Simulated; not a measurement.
# O12Ba, RPBE: a self-consistent calculation at fixed positions

Program: an electronic-structure code (development build), plane waves with its own PAW datasets. The system is an isolated atom, molecule or cluster in a periodic box.

## Input

Lengths are in Å, energies in eV and positions fractional. Keys for the starting density, mixing and convergence are left out.

```yaml
crystal:
  lattice:
    - [14.230458, 0.0, 0.0]
    - [0.0, 14.230458, 0.0]
    - [0.0, 0.0, 14.230458]
  atoms:
    - { symbol: O, position: [0.5, 0.350496519, 0.350496519] }
    - { symbol: O, position: [0.649503481, 0.5, 0.350496519] }
    - { symbol: O, position: [0.649503481, 0.350496519, 0.5] }
    - { symbol: O, position: [0.350496519, 0.5, 0.350496519] }
    - { symbol: O, position: [0.5, 0.649503481, 0.350496519] }
    - { symbol: O, position: [0.350496519, 0.649503481, 0.5] }
    - { symbol: O, position: [0.5, 0.350496519, 0.649503481] }
    - { symbol: O, position: [0.350496519, 0.5, 0.649503481] }
    - { symbol: O, position: [0.350496519, 0.350496519, 0.5] }
    - { symbol: O, position: [0.5, 0.649503481, 0.649503481] }
    - { symbol: O, position: [0.649503481, 0.5, 0.649503481] }
    - { symbol: O, position: [0.649503481, 0.649503481, 0.5] }
    - { symbol: Ba, position: [0.5, 0.5, 0.5] }
kpoints:
  mp_grid: { grid: [1, 1, 1], shift: [0.0, 0.0, 0.0] }
magnetization:
  spin_polarized: false
scf:
  occupations: { method: fermi_dirac }
  lower_state_search: "off"
hamiltonian:
  pseudopotentials: { kind: paw }
  xc: rpbe
basis:
  ecutwfc: 420
```

## Result

- Free energy: -12725.9837 eV per cell, -978.9218 eV per atom (its zero depends on the PAW datasets)
- Energy extrapolated to zero smearing: -12724.9591 eV per cell
- Valence electrons: 82
- k-points at the start of the run: 1
- Spin: not polarised

Electrons near each atom are the smooth valence density's integral over a sphere (radii in Å: O 0.95, Ba 1.40). The spheres may overlap, only waves up to 11 Å⁻¹ are summed, and the values aren't ionic charges.

| Atom | Electrons |
|---|---|
| O 1 | 5.05 |
| O 2 | 5.05 |
| O 3 | 5.05 |
| O 4 | 5.05 |
| O 5 | 5.05 |
| O 6 | 5.05 |
| O 7 | 5.05 |
| O 8 | 5.05 |
| O 9 | 5.05 |
| O 10 | 5.05 |
| O 11 | 5.05 |
| O 12 | 5.05 |
| Ba 13 | 7.29 |

Long-wave Fourier components of the smooth valence density, as its integral over the cell times exp(-iG·r), in electrons:

| h k l | d, Å | Re | Im |
|---|---|---|---|
| 0 0 1 | 14.230 | -60.8 | 0.00 |
| 0 1 0 | 14.230 | -60.8 | 0.00 |
| 1 0 0 | 14.230 | -60.8 | 0.00 |
| 0 1 1 | 10.062 | 44.2 | 0.00 |
| 0 1 -1 | 10.062 | 44.2 | 0.00 |
| 1 0 1 | 10.062 | 44.2 | 0.00 |
| 1 0 -1 | 10.062 | 44.2 | 0.00 |
| 1 1 0 | 10.062 | 44.2 | 0.00 |
| 1 -1 0 | 10.062 | 44.2 | 0.00 |
| 1 1 1 | 8.216 | -32.1 | 0.00 |
| 1 1 -1 | 8.216 | -32.1 | 0.00 |
| 1 -1 1 | 8.216 | -32.1 | 0.00 |
| 1 -1 -1 | 8.216 | -32.1 | 0.00 |
| 0 0 2 | 7.115 | 16.6 | 0.00 |

This state isn't known to be the ground state.
